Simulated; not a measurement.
# Ru4Sb4, a composed functional: a self-consistent calculation at fixed positions

Program: an electronic-structure code (development build), plane waves with its own PAW datasets. The cell matches entry 9009912 of the Crystallography Open Database, at 1.018 times its volume per atom.

## Input

Lengths are in Å, energies in eV and positions fractional. Keys for the starting density, mixing and convergence are left out.

```yaml
crystal:
  lattice:
    - [5.995365, 0.0, 0.0]
    - [0.0, 3.723769, 0.0]
    - [0.0, 0.0, 6.617854]
  atoms:
    - { symbol: Ru, position: [0.0053, 0.25, 0.2037] }
    - { symbol: Ru, position: [0.4947, 0.75, 0.7037] }
    - { symbol: Ru, position: [0.5053, 0.25, 0.2963] }
    - { symbol: Ru, position: [0.9947, 0.75, 0.7963] }
    - { symbol: Sb, position: [0.1992, 0.25, 0.5808] }
    - { symbol: Sb, position: [0.3008, 0.75, 0.0808] }
    - { symbol: Sb, position: [0.6992, 0.25, 0.9192] }
    - { symbol: Sb, position: [0.8008, 0.75, 0.4192] }
kpoints:
  mp_grid: { grid: [3, 5, 3], shift: [0.0, 0.5, 0.5] }
magnetization:
  spin_polarized: false
scf:
  occupations: { method: fermi_dirac }
  lower_state_search: "off"
hamiltonian:
  pseudopotentials: { kind: paw }
  xc: { exchange: { pbe: 0.33, rpbe: 0.67 }, correlation: pbe }
basis:
  ecutwfc: 420
```

## Result

- Free energy: -49496.2946 eV per cell, -6187.0368 eV per atom (its zero depends on the PAW datasets)
- Energy extrapolated to zero smearing: -49496.1885 eV per cell
- Valence electrons: 124
- k-points at the start of the run: 12
- Spin: not polarised

Electrons near each atom are the smooth valence density's integral over a sphere (radii in Å: Ru 1.40, Sb 1.40). The spheres may overlap, only waves up to 11 Å⁻¹ are summed, and the values aren't ionic charges.

| Atom | Electrons |
|---|---|
| Ru 1 | 15.30 |
| Ru 2 | 15.30 |
| Ru 3 | 15.30 |
| Ru 4 | 15.30 |
| Sb 5 | 13.34 |
| Sb 6 | 13.34 |
| Sb 7 | 13.34 |
| Sb 8 | 13.34 |

Long-wave Fourier components of the smooth valence density, as its integral over the cell times exp(-iG·r), in electrons:

| h k l | d, Å | Re | Im |
|---|---|---|---|
| 1 0 1 | 4.443 | 1.91 | 0.00 |
| 1 0 -1 | 4.443 | 1.91 | 0.00 |
| 0 0 2 | 3.309 | -15.1 | 0.00 |
| 0 1 1 | 3.245 | -21.4 | 0.00 |
| 0 1 -1 | 3.245 | 21.4 | 0.00 |
| 2 0 0 | 2.998 | 10.3 | 0.00 |
| 1 0 2 | 2.897 | -28.3 | 0.00 |
| 1 0 -2 | 2.897 | 28.3 | 0.00 |
| 1 1 1 | 2.854 | 27.8 | 0.00 |
| 1 1 -1 | 2.854 | 27.8 | 0.00 |
| 1 -1 1 | 2.854 | -27.8 | 0.00 |
| 1 -1 -1 | 2.854 | -27.8 | 0.00 |
| 2 0 1 | 2.731 | 7.24 | 0.00 |
| 2 0 -1 | 2.731 | -7.24 | 0.00 |

This state isn't known to be the ground state.
